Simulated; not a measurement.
# K4Cu4O3, r2SCAN: a self-consistent calculation at fixed positions

Program: an electronic-structure code (development build), plane waves with its own PAW datasets. The cell is a crystal's, with a point defect. It was generated, and needn't be a real material.

## Input

Lengths are in Å, energies in eV and positions fractional. Keys for the starting density, mixing and convergence are left out.

```yaml
crystal:
  lattice:
    - [0.050281, -0.028936, 5.399988]
    - [4.636542, -4.61203, 2.768071]
    - [4.662875, 4.688644, -2.681651]
  atoms:
    - { symbol: K, position: [0.75395, 0.187983, 0.186475] }
    - { symbol: K, position: [0.061393, 0.183807, 0.815751] }
    - { symbol: K, position: [0.736059, 0.815764, 0.816742] }
    - { symbol: K, position: [0.438615, 0.810694, 0.189489] }
    - { symbol: Cu, position: [0.114653, 0.498848, 0.220523] }
    - { symbol: Cu, position: [0.384635, 0.221765, 0.489038] }
    - { symbol: Cu, position: [0.392989, 0.48807, 0.780626] }
    - { symbol: Cu, position: [0.102376, 0.774977, 0.50028] }
    - { symbol: O, position: [0.219559, 0.787461, 0.777136] }
    - { symbol: O, position: [0.984367, 0.783461, 0.214033] }
    - { symbol: O, position: [0.551341, 0.223712, 0.778088] }
kpoints:
  mp_grid: { grid: [4, 3, 3], shift: [0.5, 0.5, 0.0] }
magnetization:
  spin_polarized: false
scf:
  occupations: { method: fermi_dirac }
  lower_state_search: "off"
hamiltonian:
  pseudopotentials: { kind: paw }
  xc: r2scan
basis:
  ecutwfc: 500
```

## Result

- Free energy: -34401.0432 eV per cell, -3127.3676 eV per atom (its zero depends on the PAW datasets)
- Energy extrapolated to zero smearing: -34401.0431 eV per cell
- Valence electrons: 130
- k-points at the start of the run: 18
- Spin: not polarised

Electrons near each atom are the smooth valence density's integral over a sphere (radii in Å: K 1.40, Cu 1.40, O 0.95). The spheres may overlap, only waves up to 11 Å⁻¹ are summed, and the values aren't ionic charges.

| Atom | Electrons |
|---|---|
| K 1 | 7.84 |
| K 2 | 7.85 |
| K 3 | 7.85 |
| K 4 | 7.84 |
| Cu 5 | 18.66 |
| Cu 6 | 18.54 |
| Cu 7 | 19.20 |
| Cu 8 | 18.97 |
| O 9 | 5.66 |
| O 10 | 5.67 |
| O 11 | 5.73 |

Long-wave Fourier components of the smooth valence density, as its integral over the cell times exp(-iG·r), in electrons:

| h k l | d, Å | Re | Im |
|---|---|---|---|
| 0 0 1 | 6.620 | -13.5 | 4.25 |
| 0 1 0 | 6.511 | -14.2 | 4.08 |
| 1 1 0 | 4.707 | 5.39 | 46.4 |
| 1 1 -1 | 4.688 | 1.62 | -39.1 |
| 0 1 1 | 4.649 | -2.09 | 2.09 |
| 1 0 0 | 4.643 | 1.26 | -37.7 |
| 0 1 -1 | 4.635 | -12.3 | -0.44 |
| 1 0 -1 | 4.631 | -3.15 | 43.1 |
| 1 1 1 | 3.326 | 2.74 | 1.77 |
| 1 2 0 | 3.314 | 1.54 | -1.25 |
| 0 0 2 | 3.310 | -26.7 | 4.01 |
| 1 1 -2 | 3.306 | -5.65 | -3.07 |
| 1 2 -1 | 3.305 | 2.17 | -5.77 |
| 1 0 1 | 3.301 | 1.72 | -3.57 |

This state isn't known to be the ground state.
